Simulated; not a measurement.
# TeTh, r2SCAN: a self-consistent calculation at fixed positions

Program: an electronic-structure code (development build), plane waves with its own PAW datasets. The cell is a known structure type with other elements put in, at an estimated volume, with no exact symmetry. It was generated, and needn't be a real material.

## Input

Lengths are in Å, energies in eV and positions fractional. Keys for the starting density, mixing and convergence are left out.

```yaml
crystal:
  lattice:
    - [-0.00261251, 3.08944713, 3.13539005]
    - [3.11066615, 0.04857332, 3.08420423]
    - [3.12099196, 3.0485871, 0.03824851]
  atoms:
    - { symbol: Te, position: [0.487887, 0.500338, 0.483158] }
    - { symbol: Th, position: [0.986412, 0.990011, 0.014718] }
kpoints:
  mp_grid: { grid: [5, 5, 5], shift: [0.5, 0.5, 0.5] }
magnetization:
  spin_polarized: false
scf:
  occupations: { method: cold, width: 0.0116 }
  lower_state_search: "off"
hamiltonian:
  pseudopotentials: { kind: paw }
  xc: r2scan
basis:
  ecutwfc: 500
```

## Result

- Free energy: -20241.5198 eV per cell, -10120.7599 eV per atom (its zero depends on the PAW datasets)
- Energy extrapolated to zero smearing: -20241.5198 eV per cell
- Valence electrons: 28
- k-points at the start of the run: 63
- Spin: not polarised

Electrons near each atom are the smooth valence density's integral over a sphere (radii in Å: Te 1.40, Th 1.40). The spheres may overlap, only waves up to 11 Å⁻¹ are summed, and the values aren't ionic charges.

| Atom | Electrons |
|---|---|
| Te 1 | 14.45 |
| Th 2 | 8.61 |

Long-wave Fourier components of the smooth valence density, as its integral over the cell times exp(-iG·r), in electrons:

| h k l | d, Å | Re | Im |
|---|---|---|---|
| 1 0 0 | 3.597 | -5.61 | -0.38 |
| 1 1 1 | 3.594 | -5.48 | -1.67 |
| 0 0 1 | 3.533 | -5.60 | -1.63 |
| 0 1 0 | 3.518 | -5.65 | 0.35 |
| 0 1 1 | 3.117 | 13.7 | 0.88 |
| 1 1 0 | 3.090 | 13.6 | 1.31 |
| 1 0 1 | 3.044 | 13.2 | 1.68 |
| 2 1 1 | 2.201 | 8.12 | 1.94 |
| 1 0 -1 | 2.199 | 8.36 | 0.08 |
| 1 2 1 | 2.190 | 8.19 | 1.38 |
| 1 1 2 | 2.181 | 7.96 | 1.84 |
| 1 -1 0 | 2.175 | 8.17 | 0.56 |
| 0 1 -1 | 2.137 | 7.90 | -0.49 |
| 1 -1 -1 | 1.880 | -4.70 | 0.21 |

This state isn't known to be the ground state.
